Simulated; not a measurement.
# Sr2O3Ni, PBE +U with spin-orbit coupling: a self-consistent calculation at fixed positions

Program: an electronic-structure code (development build), plane waves with its own PAW datasets. The cell is a known structure type with other elements put in, then strained and with its atoms displaced. It was generated, and needn't be a real material.

## Input

Lengths are in Å, energies in eV and positions fractional. Keys for the starting density, mixing and convergence are left out.

```yaml
crystal:
  lattice:
    - [2.424286, 2.467222, 0.004921]
    - [2.449798, -2.492123, 0.017865]
    - [1.491337, 0.020387, -11.300727]
  atoms:
    - { symbol: Sr, position: [0.458883, 0.447686, 0.726921] }
    - { symbol: Sr, position: [0.545167, 0.575895, 0.274825] }
    - { symbol: O, position: [0.982436, 0.021897, 0.666484] }
    - { symbol: O, position: [0.979589, 0.988437, 0.33762] }
    - { symbol: Ni, position: [0.963445, 0.004746, 0.505572], spin: 2, spin_axis: [0.70087, 0.71329, 0.00142] }
    - { symbol: O, position: [0.516853, 0.49251, 0.500979] }
kpoints:
  mp_grid: { grid: [5, 5, 2], shift: [0.0, 0.0, 0.5] }
magnetization:
  noncollinear: true
  spin_orbit: true
scf:
  occupations: { method: fermi_dirac, width: 0.0745 }
hamiltonian:
  pseudopotentials: { kind: paw_fr }
  xc: pbe
  hubbard:
    projectors: all-electron-ortho-atomic
    sites: [{ species: Ni, l: d, u_eff: 3.76 }]
basis:
  ecutwfc: 420
```

## Result

- Free energy: -14632.8592 eV per cell, -2438.8099 eV per atom (its zero depends on the PAW datasets)
- Energy extrapolated to zero smearing: -14632.8382 eV per cell
- Valence electrons: 56
- k-points at the start of the run: 50
- Spin: spinor wavefunctions
- Total spin moment of the cell: about (1.1, 1.1, 0.0) μB

Electrons near each atom are the smooth valence density's integral over a sphere (radii in Å: Sr 1.40, O 0.95, Ni 1.38). The spheres may overlap, only waves up to 11 Å⁻¹ are summed, and the values aren't ionic charges. The spin moments are the program's own, under a smooth weight round each atom that overlaps its neighbours', so an atom can show some of a neighbour's spin and they needn't add up to the total.

| Atom | Electrons | Spin moment (x, y, z), μB |
|---|---|---|
| Sr 1 | 8.13 | 0.00, 0.00, 0.00 |
| Sr 2 | 8.16 | 0.00, 0.00, 0.00 |
| O 3 | 5.68 | 0.05, 0.05, 0.00 |
| O 4 | 5.66 | 0.03, 0.03, 0.00 |
| Ni 5 | 17.48 | 1.04, 1.06, 0.00 |
| O 6 | 5.48 | 0.06, 0.06, 0.00 |

Eigenvalues of the Hubbard occupation matrices (spin and orbital together):

- Ni 5 3d: 0.12 0.26 0.91 0.99 0.99 1.00 1.00 1.00 1.00 1.00

Long-wave Fourier components of the smooth valence density, as its integral over the cell times exp(-iG·r), in electrons:

| h k l | d, Å | Re | Im |
|---|---|---|---|
| 0 0 1 | 11.307 | -32.5 | 0.74 |
| 0 0 2 | 5.654 | 1.91 | -0.90 |
| 0 0 3 | 3.769 | -3.98 | 1.16 |
| 0 1 0 | 3.481 | 9.24 | -0.24 |
| 1 0 0 | 3.443 | 8.41 | 5.08 |
| 0 1 1 | 3.412 | -7.75 | 0.86 |
| 1 0 1 | 3.383 | -9.58 | -3.88 |
| 0 1 -1 | 3.248 | -17.4 | 0.46 |
| 1 0 -1 | 3.212 | -14.7 | -4.74 |
| 0 1 2 | 3.087 | 10.9 | -1.83 |
| 1 0 2 | 3.071 | 12.4 | 2.09 |
| 0 1 -2 | 2.855 | 14.1 | -0.26 |
| 0 0 4 | 2.827 | 19.9 | -1.85 |
| 1 0 -2 | 2.826 | 12.7 | 3.65 |

This state isn't known to be the ground state.
